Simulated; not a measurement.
# FeKS2O8, BLYP: a self-consistent calculation at fixed positions

Program: an electronic-structure code (development build), plane waves with its own PAW datasets. The cell matches entry 9000254 of the Crystallography Open Database, at 1.028 times its volume per atom.

## Input

Lengths are in Å, energies in eV and positions fractional. Keys for the starting density, mixing and convergence are left out.

```yaml
crystal:
  lattice:
    - [4.11420123, 2.60064756, 0.0]
    - [4.11420123, -2.60064756, 0.0]
    - [0.67913592, 0.0, -7.92176526]
  atoms:
    - { symbol: Fe, position: [0.0, 0.0, 0.0], spin: 4.0 }
    - { symbol: K, position: [0.0, 0.0, 0.5] }
    - { symbol: S, position: [0.3701, 0.3701, 0.798] }
    - { symbol: S, position: [0.6299, 0.6299, 0.202] }
    - { symbol: O, position: [0.2371, 0.2371, 0.9374] }
    - { symbol: O, position: [0.7629, 0.7629, 0.0626] }
    - { symbol: O, position: [0.3128, 0.3128, 0.6298] }
    - { symbol: O, position: [0.6872, 0.6872, 0.3702] }
    - { symbol: O, position: [0.7066, 0.2416, 0.8193] }
    - { symbol: O, position: [0.7584, 0.2934, 0.1807] }
    - { symbol: O, position: [0.2934, 0.7584, 0.1807] }
    - { symbol: O, position: [0.2416, 0.7066, 0.8193] }
kpoints:
  mp_grid: { grid: [4, 4, 3], shift: [0.0, 0.0, 0.5] }
magnetization:
  spin_polarized: true
scf:
  occupations: { method: fermi_dirac }
hamiltonian:
  pseudopotentials: { kind: paw }
  xc: blyp
basis:
  ecutwfc: 420
```

## Result

- Free energy: -12396.9593 eV per cell, -1033.0799 eV per atom (its zero depends on the PAW datasets)
- Energy extrapolated to zero smearing: -12396.9546 eV per cell
- Valence electrons: 85
- k-points at the start of the run: 17
- Spin: collinear
- Total spin moment of the cell: about 5.0 μB

Electrons near each atom are the smooth valence density's integral over a sphere (radii in Å: Fe 1.40, K 1.40, S 1.32, O 0.95). The spheres may overlap, only waves up to 11 Å⁻¹ are summed, and the values aren't ionic charges. The spin moments are the program's own, from other spheres that don't overlap.

| Atom | Electrons | Spin moment, μB |
|---|---|---|
| Fe 1 | 15.68 | 3.79 |
| K 2 | 7.81 | 0.00 |
| S 3 | 9.97 | 0.01 |
| S 4 | 9.97 | 0.01 |
| O 5 | 5.96 | 0.10 |
| O 6 | 5.96 | 0.10 |
| O 7 | 5.93 | 0.03 |
| O 8 | 5.93 | 0.03 |
| O 9 | 5.94 | 0.09 |
| O 10 | 5.94 | 0.09 |
| O 11 | 5.94 | 0.09 |
| O 12 | 5.94 | 0.09 |

Long-wave Fourier components of the smooth valence density, as its integral over the cell times exp(-iG·r), in electrons:

| h k l | d, Å | Re | Im |
|---|---|---|---|
| 0 0 1 | 7.922 | 22.3 | 0.00 |
| 0 1 0 | 4.392 | 9.16 | 0.00 |
| 1 0 0 | 4.392 | 9.16 | 0.00 |
| 1 1 0 | 4.099 | 20.7 | 0.00 |
| 0 0 2 | 3.961 | 6.86 | 0.00 |
| 0 1 1 | 3.918 | 23.2 | 0.00 |
| 1 0 1 | 3.918 | 23.2 | 0.00 |
| 1 1 1 | 3.775 | -6.27 | 0.00 |
| 0 1 -1 | 3.769 | -7.60 | 0.00 |
| 1 0 -1 | 3.769 | -7.60 | 0.00 |
| 1 1 -1 | 3.520 | 25.2 | 0.00 |
| 0 1 2 | 3.011 | 20.7 | 0.00 |
| 1 0 2 | 3.011 | 20.7 | 0.00 |
| 1 1 2 | 2.978 | 0.13 | 0.00 |

This state isn't known to be the ground state.
